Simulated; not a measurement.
# O2Rb2Hg, PBE: a self-consistent calculation at fixed positions

Program: an electronic-structure code (development build), plane waves with its own PAW datasets. The cell is strained, with displaced atoms. It was generated, and needn't be a real material.

## Input

Lengths are in Å, energies in eV and positions fractional. Keys for the starting density, mixing and convergence are left out.

```yaml
crystal:
  lattice:
    - [0.049063, 4.118017, -0.040391]
    - [4.119407, 0.049063, -0.071891]
    - [2.207737, 2.152929, -7.281721]
  atoms:
    - { symbol: O, position: [0.140559, 0.129344, 0.715832] }
    - { symbol: O, position: [0.863543, 0.862746, 0.273743] }
    - { symbol: Rb, position: [0.344677, 0.372867, 0.323557] }
    - { symbol: Rb, position: [0.640396, 0.664336, 0.679204] }
    - { symbol: Hg, position: [2.3e-05, 0.997173, 0.030205] }
kpoints:
  mp_grid: { grid: [5, 5, 3], shift: [0.5, 0.0, 0.0] }
magnetization:
  spin_polarized: false
scf:
  occupations: { method: fermi_dirac }
  lower_state_search: "off"
hamiltonian:
  pseudopotentials: { kind: paw }
  xc: pbe
basis:
  ecutwfc: 420
```

## Result

- Free energy: -21482.0082 eV per cell, -4296.4016 eV per atom (its zero depends on the PAW datasets)
- Energy extrapolated to zero smearing: -21482.0082 eV per cell
- Valence electrons: 50
- k-points at the start of the run: 38
- Spin: not polarised

Electrons near each atom are the smooth valence density's integral over a sphere (radii in Å: O 0.95, Rb 1.40, Hg 1.40). The spheres may overlap, only waves up to 11 Å⁻¹ are summed, and the values aren't ionic charges.

| Atom | Electrons |
|---|---|
| O 1 | 5.47 |
| O 2 | 5.76 |
| Rb 3 | 7.49 |
| Rb 4 | 7.49 |
| Hg 5 | 19.07 |

Long-wave Fourier components of the smooth valence density, as the integral over the cell of the density times exp(-iG·r), in electrons:

| h k l | d, Å | Re | Im |
|---|---|---|---|
| 0 0 1 | 7.221 | 9.00 | -3.28 |
| 0 1 1 | 3.995 | 16.3 | -1.55 |
| 1 0 1 | 3.979 | 16.3 | -2.87 |
| 1 0 0 | 3.939 | 15.1 | -0.42 |
| 0 1 0 | 3.924 | 15.2 | 1.20 |
| 0 0 2 | 3.611 | -2.79 | -5.76 |
| 0 1 2 | 3.183 | 12.8 | -6.52 |
| 1 0 2 | 3.158 | 12.8 | -4.94 |
| 1 0 -1 | 3.100 | 13.1 | 3.20 |
| 0 1 -1 | 3.077 | 13.0 | 1.74 |
| 1 1 1 | 2.946 | 28.9 | -2.34 |
| 1 -1 0 | 2.878 | 28.5 | 0.73 |
| 1 1 2 | 2.764 | 4.46 | -3.89 |
| 1 1 0 | 2.692 | 8.14 | 0.37 |

This state isn't known to be the ground state.
